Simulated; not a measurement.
# Au3In3La3, r2SCAN: a self-consistent calculation at fixed positions

Program: an electronic-structure code (development build), plane waves with its own PAW datasets. The cell is a known structure type with other elements put in, at an estimated volume. It was generated, and needn't be a real material.

## Input

Lengths are in Å, energies in eV and positions fractional. Keys for the starting density, mixing and convergence are left out.

```yaml
crystal:
  lattice:
    - [3.848884, 6.666463, 0.0]
    - [-3.848884, 6.666463, 0.0]
    - [0.0, 0.0, 4.112656]
  atoms:
    - { symbol: Au, position: [0.0, 0.0, 0.5] }
    - { symbol: Au, position: [0.3333, 0.3334, 0.0] }
    - { symbol: Au, position: [0.6667, 0.6666, 0.0] }
    - { symbol: In, position: [0.245, 0.755, 0.0] }
    - { symbol: In, position: [0.755, 0.0, 0.0] }
    - { symbol: In, position: [0.0, 0.245, 0.0] }
    - { symbol: La, position: [0.585, 0.415, 0.5] }
    - { symbol: La, position: [0.415, 0.0, 0.5] }
    - { symbol: La, position: [0.0, 0.585, 0.5] }
kpoints:
  mp_grid: { grid: [3, 3, 5], shift: [0.0, 0.0, 0.0] }
magnetization:
  spin_polarized: false
scf:
  occupations: { method: gaussian, width: 0.0169 }
  lower_state_search: "off"
hamiltonian:
  pseudopotentials: { kind: paw }
  xc: r2scan
basis:
  ecutwfc: 500
```

## Result

- Free energy: -75127.3544 eV per cell, -8347.4838 eV per atom (its zero depends on the PAW datasets)
- Energy extrapolated to zero smearing: -75127.3533 eV per cell
- Valence electrons: 129
- k-points at the start of the run: 12
- Spin: not polarised

Electrons near each atom are the smooth valence density's integral over a sphere (radii in Å: Au 1.40, In 1.40, La 1.40). The spheres may overlap, only waves up to 11 Å⁻¹ are summed, and the values aren't ionic charges.

| Atom | Electrons |
|---|---|
| Au 1 | 18.07 |
| Au 2 | 18.03 |
| Au 3 | 18.03 |
| In 4 | 11.61 |
| In 5 | 11.61 |
| In 6 | 11.61 |
| La 7 | 8.24 |
| La 8 | 8.24 |
| La 9 | 8.24 |

Long-wave Fourier components of the smooth valence density, as its integral over the cell times exp(-iG·r), in electrons:

| h k l | d, Å | Re | Im |
|---|---|---|---|
| 1 0 0 | 6.667 | 5.93 | 0.00 |
| 1 1 0 | 6.667 | 5.93 | 0.00 |
| 0 1 0 | 6.667 | 5.91 | 0.00 |
| 0 0 1 | 4.113 | 24.8 | 0.00 |
| 2 1 0 | 3.849 | 26.5 | -6.97 |
| 1 2 0 | 3.849 | 26.5 | 6.97 |
| 1 -1 0 | 3.849 | 26.5 | 6.97 |
| 1 0 1 | 3.500 | -13.8 | 0.00 |
| 1 0 -1 | 3.500 | -13.8 | 0.00 |
| 1 1 1 | 3.500 | -13.8 | 0.00 |
| 1 1 -1 | 3.500 | -13.8 | 0.00 |
| 0 1 1 | 3.500 | -13.9 | 0.00 |
| 0 1 -1 | 3.500 | -13.9 | 0.00 |
| 2 0 0 | 3.333 | 0.90 | 0.00 |

This state isn't known to be the ground state.
